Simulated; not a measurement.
# LiHg, a composed functional: a self-consistent calculation at fixed positions

Program: an electronic-structure code (development build), plane waves with its own PAW datasets. The cell is a known structure type with other elements put in, at an estimated volume. It was generated, and needn't be a real material.

## Input

Lengths are in Å, energies in eV and positions fractional. Keys for the starting density, mixing and convergence are left out.

```yaml
crystal:
  lattice:
    - [0.0, 2.610437, 2.610437]
    - [2.610437, 0.0, 2.610437]
    - [2.610437, 2.610437, 0.0]
  atoms:
    - { symbol: Li, position: [0.0, 0.0, 0.0] }
    - { symbol: Hg, position: [0.5, 0.5, 0.5] }
kpoints:
  mp_grid: { grid: [6, 6, 6], shift: [0.0, 0.0, 0.0] }
magnetization:
  spin_polarized: false
scf:
  occupations: { method: fermi_dirac, width: 0.1005 }
  lower_state_search: "off"
hamiltonian:
  pseudopotentials: { kind: paw }
  xc:
    exchange: { pbe: { weight: 1.0, kappa: 1.261, mu: 0.2511 } }
    correlation: pbe
basis:
  ecutwfc: 420
```

## Result

- Free energy: -14084.1785 eV per cell, -7042.0892 eV per atom (its zero depends on the PAW datasets)
- Energy extrapolated to zero smearing: -14084.1654 eV per cell
- Valence electrons: 23
- k-points at the start of the run: 16
- Spin: not polarised

Electrons near each atom are the smooth valence density's integral over a sphere (radii in Å: Li 1.40, Hg 1.40). The spheres may overlap, only waves up to 11 Å⁻¹ are summed, and the values aren't ionic charges.

| Atom | Electrons |
|---|---|
| Li 1 | 3.01 |
| Hg 2 | 18.64 |

Long-wave Fourier components of the smooth valence density, as its integral over the cell times exp(-iG·r), in electrons:

| h k l | d, Å | Re | Im |
|---|---|---|---|
| 0 0 1 | 3.014 | -10.7 | 0.00 |
| 0 1 0 | 3.014 | -10.7 | 0.00 |
| 1 0 0 | 3.014 | -10.7 | 0.00 |
| 1 1 1 | 3.014 | -10.7 | 0.00 |
| 0 1 1 | 2.610 | 12.6 | 0.00 |
| 1 0 1 | 2.610 | 12.6 | 0.00 |
| 1 1 0 | 2.610 | 12.6 | 0.00 |
| 0 1 -1 | 1.846 | 8.20 | 0.00 |
| 1 0 -1 | 1.846 | 8.20 | 0.00 |
| 1 1 2 | 1.846 | 8.20 | 0.00 |
| 1 2 1 | 1.846 | 8.20 | 0.00 |
| 1 -1 0 | 1.846 | 8.20 | 0.00 |
| 2 1 1 | 1.846 | 8.20 | 0.00 |
| 0 1 2 | 1.574 | -3.57 | 0.00 |

This state isn't known to be the ground state.
